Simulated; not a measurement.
# MoO6CoSr2, PBEsol: a self-consistent calculation at fixed positions

Program: an electronic-structure code (development build), plane waves with its own PAW datasets. The cell matches entry 1541625 of the Crystallography Open Database, at 1.016 times its volume per atom.

## Input

Lengths are in Å, energies in eV and positions fractional. Keys for the starting density, mixing and convergence are left out.

```yaml
crystal:
  lattice:
    - [0.0, 3.979594, 3.979594]
    - [3.979594, 0.0, 3.979594]
    - [3.979594, 3.979594, 0.0]
  atoms:
    - { symbol: Mo, position: [0.0, 0.0, 0.0] }
    - { symbol: O, position: [0.75, 0.25, 0.25] }
    - { symbol: O, position: [0.25, 0.75, 0.25] }
    - { symbol: O, position: [0.25, 0.75, 0.75] }
    - { symbol: O, position: [0.75, 0.25, 0.75] }
    - { symbol: O, position: [0.25, 0.25, 0.75] }
    - { symbol: O, position: [0.75, 0.75, 0.25] }
    - { symbol: Co, position: [0.5, 0.5, 0.5] }
    - { symbol: Sr, position: [0.25, 0.25, 0.25] }
    - { symbol: Sr, position: [0.75, 0.75, 0.75] }
kpoints:
  mp_grid: { grid: [4, 4, 4], shift: [0.0, 0.0, 0.0] }
magnetization:
  spin_polarized: false
scf:
  occupations: { method: fermi_dirac }
  lower_state_search: "off"
hamiltonian:
  pseudopotentials: { kind: paw }
  xc: pbesol
basis:
  ecutwfc: 420
```

## Result

- Free energy: -20346.9543 eV per cell, -2034.6954 eV per atom (its zero depends on the PAW datasets)
- Energy extrapolated to zero smearing: -20346.8762 eV per cell
- Valence electrons: 87
- k-points at the start of the run: 8
- Spin: not polarised

Electrons near each atom are the smooth valence density's integral over a sphere (radii in Å: Mo 1.40, O 0.95, Co 1.39, Sr 1.40). The spheres may overlap, only waves up to 11 Å⁻¹ are summed, and the values aren't ionic charges.

| Atom | Electrons |
|---|---|
| Mo 1 | 13.24 |
| O 2 | 5.65 |
| O 3 | 5.65 |
| O 4 | 5.65 |
| O 5 | 5.65 |
| O 6 | 5.65 |
| O 7 | 5.65 |
| Co 8 | 17.14 |
| Sr 9 | 8.00 |
| Sr 10 | 8.00 |

Long-wave Fourier components of the smooth valence density, as its integral over the cell times exp(-iG·r), in electrons:

| h k l | d, Å | Re | Im |
|---|---|---|---|
| 0 0 1 | 4.595 | -4.27 | 0.00 |
| 0 1 0 | 4.595 | -4.27 | 0.00 |
| 1 0 0 | 4.595 | -4.27 | 0.00 |
| 1 1 1 | 4.595 | -4.27 | 0.00 |
| 0 1 1 | 3.980 | 21.5 | 0.00 |
| 1 0 1 | 3.980 | 21.5 | 0.00 |
| 1 1 0 | 3.980 | 21.5 | 0.00 |
| 0 1 -1 | 2.814 | 19.0 | 0.00 |
| 1 0 -1 | 2.814 | 19.0 | 0.00 |
| 1 1 2 | 2.814 | 19.0 | 0.00 |
| 1 2 1 | 2.814 | 19.0 | 0.00 |
| 1 -1 0 | 2.814 | 19.0 | 0.00 |
| 2 1 1 | 2.814 | 19.0 | 0.00 |
| 0 1 2 | 2.400 | -5.22 | 0.00 |

This state isn't known to be the ground state.
